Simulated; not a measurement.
# Cu2Ge8Sc4, PBE: a self-consistent calculation at fixed positions

Program: an electronic-structure code (development build), plane waves with its own PAW datasets. The cell is a known structure type with other elements put in, then strained and with its atoms displaced. It was generated, and needn't be a real material.

## Input

Lengths are in Å, energies in eV and positions fractional. Keys for the starting density, mixing and convergence are left out.

```yaml
crystal:
  lattice:
    - [3.887852, 0.005497, -0.03756]
    - [1.919832, -16.429313, -0.091706]
    - [0.03747, -0.0166, -3.666034]
  atoms:
    - { symbol: Cu, position: [0.744337, 0.501563, 0.732596], spin: 1.0 }
    - { symbol: Cu, position: [0.285207, 0.506664, 0.262364], spin: 1.0 }
    - { symbol: Ge, position: [0.524884, 0.050082, 0.761858] }
    - { symbol: Ge, position: [0.560242, 0.958721, 0.221066] }
    - { symbol: Ge, position: [0.17975, 0.608181, 0.743229] }
    - { symbol: Ge, position: [0.795194, 0.411198, 0.232721] }
    - { symbol: Ge, position: [0.884286, 0.223699, 0.742363] }
    - { symbol: Ge, position: [0.121006, 0.774245, 0.224207] }
    - { symbol: Ge, position: [0.635845, 0.764305, 0.726672] }
    - { symbol: Ge, position: [0.333748, 0.224583, 0.211077] }
    - { symbol: Sc, position: [0.360089, 0.350017, 0.763066] }
    - { symbol: Sc, position: [0.671502, 0.643477, 0.240267] }
    - { symbol: Sc, position: [0.048827, 0.901891, 0.740643] }
    - { symbol: Sc, position: [0.012993, 0.101119, 0.245818] }
kpoints:
  mp_grid: { grid: [5, 2, 5], shift: [0.0, 0.5, 0.5] }
magnetization:
  spin_polarized: true
scf:
  occupations: { method: gaussian, width: 0.045 }
hamiltonian:
  pseudopotentials: { kind: paw }
  xc: pbe
basis:
  ecutwfc: 420
```

## Result

- Free energy: -56158.6452 eV per cell, -4011.3318 eV per atom (its zero depends on the PAW datasets)
- Energy extrapolated to zero smearing: -56158.6419 eV per cell
- Valence electrons: 194
- k-points at the start of the run: 25
- Spin: collinear, with every site's spin moment under 0.01 μB

Electrons near each atom are the smooth valence density's integral over a sphere (radii in Å: Cu 1.40, Ge 1.40, Sc 1.40). The spheres may overlap, only waves up to 11 Å⁻¹ are summed, and the values aren't ionic charges.

| Atom | Electrons |
|---|---|
| Cu 1 | 18.82 |
| Cu 2 | 18.83 |
| Ge 3 | 13.27 |
| Ge 4 | 13.27 |
| Ge 5 | 13.18 |
| Ge 6 | 13.20 |
| Ge 7 | 13.10 |
| Ge 8 | 13.02 |
| Ge 9 | 13.11 |
| Ge 10 | 13.18 |
| Sc 11 | 9.66 |
| Sc 12 | 9.80 |
| Sc 13 | 9.65 |
| Sc 14 | 9.79 |

Long-wave Fourier components of the smooth valence density, as its integral over the cell times exp(-iG·r), in electrons:

| h k l | d, Å | Re | Im |
|---|---|---|---|
| 0 1 0 | 16.431 | -21.4 | 1.32 |
| 0 2 0 | 8.216 | 17.4 | -6.62 |
| 0 3 0 | 5.477 | -20.7 | 0.17 |
| 0 4 0 | 4.108 | 35.6 | 2.46 |
| 1 0 0 | 3.862 | -7.53 | 3.24 |
| 1 1 0 | 3.859 | -4.32 | 0.75 |
| 1 -1 0 | 3.667 | -3.95 | -0.57 |
| 0 0 1 | 3.665 | 3.61 | 0.33 |
| 1 2 0 | 3.660 | -22.4 | 6.70 |
| 0 1 1 | 3.584 | 1.99 | -2.62 |
| 0 1 -1 | 3.571 | 7.07 | -3.59 |
| 0 2 1 | 3.359 | 1.78 | -2.45 |
| 1 -2 0 | 3.350 | -7.33 | 9.32 |
| 1 3 0 | 3.341 | -2.33 | 7.12 |

This state isn't known to be the ground state.
